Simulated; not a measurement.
# Li4Hg2Sn2S8, r2SCAN: a self-consistent calculation at fixed positions

Program: an electronic-structure code (development build), plane waves with its own PAW datasets. The cell is a known structure type with other elements put in, then strained and with its atoms displaced. It was generated, and needn't be a real material.

## Input

Lengths are in Å, energies in eV and positions fractional. Keys for the starting density, mixing and convergence are left out.

```yaml
crystal:
  lattice:
    - [6.416388, -0.007679, -0.007611]
    - [-0.008076, 6.756585, -0.004866]
    - [-0.016445, -0.005752, 7.939645]
  atoms:
    - { symbol: Li, position: [0.379019, 0.143226, 0.356637] }
    - { symbol: Li, position: [0.871415, 0.833191, 0.847194] }
    - { symbol: Li, position: [0.367481, 0.669286, 0.099827] }
    - { symbol: Li, position: [0.858761, 0.337994, 0.601246] }
    - { symbol: Hg, position: [0.364131, 0.689582, 0.611887] }
    - { symbol: Hg, position: [0.848591, 0.331096, 0.119106] }
    - { symbol: Sn, position: [0.861564, 0.840521, 0.353817] }
    - { symbol: Sn, position: [0.372217, 0.182619, 0.851731] }
    - { symbol: S, position: [0.506305, 0.816367, 0.348688] }
    - { symbol: S, position: [0.981055, 0.186687, 0.864349] }
    - { symbol: S, position: [0.489342, 0.348282, 0.612098] }
    - { symbol: S, position: [0.991878, 0.657165, 0.116686] }
    - { symbol: S, position: [0.505081, 0.830027, 0.84302] }
    - { symbol: S, position: [0.001363, 0.179595, 0.341672] }
    - { symbol: S, position: [0.992292, 0.662792, 0.606808] }
    - { symbol: S, position: [0.489476, 0.331202, 0.095325] }
kpoints:
  mp_grid: { grid: [3, 3, 3], shift: [0.0, 0.5, 0.0] }
magnetization:
  spin_polarized: false
scf:
  occupations: { method: fermi_dirac }
  lower_state_search: "off"
hamiltonian:
  pseudopotentials: { kind: paw }
  xc: r2scan
basis:
  ecutwfc: 500
```

## Result

- Free energy: -47811.6672 eV per cell, -2988.2292 eV per atom (its zero depends on the PAW datasets)
- Energy extrapolated to zero smearing: -47811.6672 eV per cell
- Valence electrons: 128
- k-points at the start of the run: 14
- Spin: not polarised

Electrons near each atom are the smooth valence density's integral over a sphere (radii in Å: Li 1.40, Hg 1.40, Sn 1.40, S 1.32). The spheres may overlap, only waves up to 11 Å⁻¹ are summed, and the values aren't ionic charges.

| Atom | Electrons |
|---|---|
| Li 1 | 2.80 |
| Li 2 | 2.87 |
| Li 3 | 2.88 |
| Li 4 | 2.91 |
| Hg 5 | 18.92 |
| Hg 6 | 19.00 |
| Sn 7 | 12.37 |
| Sn 8 | 12.35 |
| S 9 | 5.53 |
| S 10 | 5.40 |
| S 11 | 5.48 |
| S 12 | 5.46 |
| S 13 | 5.50 |
| S 14 | 5.51 |
| S 15 | 5.43 |
| S 16 | 5.57 |

Long-wave Fourier components of the smooth valence density, as its integral over the cell times exp(-iG·r), in electrons:

| h k l | d, Å | Re | Im |
|---|---|---|---|
| 0 0 1 | 7.940 | -0.20 | -0.53 |
| 0 1 0 | 6.757 | -5.84 | 0.26 |
| 1 0 0 | 6.416 | -2.08 | 2.55 |
| 0 1 -1 | 5.149 | 3.14 | -30.0 |
| 0 1 1 | 5.142 | -6.90 | -30.0 |
| 1 0 -1 | 4.998 | -18.9 | 30.9 |
| 1 0 1 | 4.982 | 31.1 | -12.9 |
| 1 -1 0 | 4.658 | -9.06 | 5.91 |
| 1 1 0 | 4.647 | 7.91 | -6.95 |
| 1 -1 -1 | 4.020 | -6.39 | -12.4 |
| 1 1 -1 | 4.016 | -5.36 | -8.13 |
| 1 -1 1 | 4.015 | -8.92 | -9.86 |
| 1 1 1 | 4.005 | -9.86 | -7.17 |
| 0 0 2 | 3.970 | -3.30 | -11.5 |

This state isn't known to be the ground state.
